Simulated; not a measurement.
# KCrF3, revPBE0: a self-consistent calculation at fixed positions

Program: an electronic-structure code (development build), plane waves with its own PAW datasets. The cell is a known structure type with other elements put in, at an estimated volume. It was generated, and needn't be a real material.

## Input

Lengths are in Å, energies in eV and positions fractional. Keys for the starting density, mixing and convergence are left out.

```yaml
crystal:
  lattice:
    - [3.921529, 0.0, 0.0]
    - [0.0, 3.921529, 0.0]
    - [0.0, 0.0, 3.921529]
  atoms:
    - { symbol: K, position: [0.5, 0.5, 0.5], spin: 0.0 }
    - { symbol: Cr, position: [0.0, 0.0, 0.0], spin: 2.1 }
    - { symbol: F, position: [0.5, 0.0, 0.0], spin: 0.0 }
    - { symbol: F, position: [0.0, 0.5, 0.0], spin: 0.0 }
    - { symbol: F, position: [0.0, 0.0, 0.5], spin: 0.0 }
  symmetry: { detect: false, time_reversal: true }
kpoints:
  mp_grid: { grid: [3, 3, 3], shift: [0, 0, 0] }
magnetization:
  spin_polarized: true
scf:
  occupations: { method: fermi_dirac, width: 0.0277 }
hamiltonian:
  pseudopotentials: { kind: paw }
  xc: revpbe0
basis:
  ecutwfc: 420
```

## Result

- Free energy: -7353.0979 eV per cell, -1470.6196 eV per atom (its zero depends on the PAW datasets)
- Energy extrapolated to zero smearing: -7353.0979 eV per cell
- Valence electrons: 44
- k-points at the start of the run: 14
- Spin: collinear
- Total spin moment of the cell: about 4.0 μB

Electrons near each atom are the smooth valence density's integral over a sphere (radii in Å: K 1.40, Cr 1.40, F 0.96). The spheres may overlap, only waves up to 11 Å⁻¹ are summed, and the values aren't ionic charges. The spin moments are the program's own, from other spheres that don't overlap.

| Atom | Electrons | Spin moment, μB |
|---|---|---|
| K 1 | 7.88 | 0.00 |
| Cr 2 | 14.09 | 3.12 |
| F 3 | 6.84 | 0.04 |
| F 4 | 6.85 | 0.09 |
| F 5 | 6.84 | 0.04 |

Long-wave Fourier components of the smooth valence density, as its integral over the cell times exp(-iG·r), in electrons:

| h k l | d, Å | Re | Im |
|---|---|---|---|
| 0 0 1 | 3.921 | 10.8 | 0.00 |
| 0 1 0 | 3.921 | 10.7 | 0.00 |
| 1 0 0 | 3.921 | 10.8 | 0.00 |
| 0 1 1 | 2.773 | 8.31 | 0.00 |
| 0 1 -1 | 2.773 | 8.31 | 0.00 |
| 1 0 1 | 2.773 | 8.41 | 0.00 |
| 1 0 -1 | 2.773 | 8.41 | 0.00 |
| 1 1 0 | 2.773 | 8.31 | 0.00 |
| 1 -1 0 | 2.773 | 8.31 | 0.00 |
| 1 1 1 | 2.264 | -9.66 | 0.00 |
| 1 1 -1 | 2.264 | -9.66 | 0.00 |
| 1 -1 1 | 2.264 | -9.66 | 0.00 |
| 1 -1 -1 | 2.264 | -9.66 | 0.00 |
| 0 0 2 | 1.961 | 21.4 | 0.00 |

A later search on this cell and these settings reached a state 14 meV per atom lower, so the state above isn't the ground state. A hybrid can settle in a wrong state on a partly filled d or f shell, so these values are doubtful.
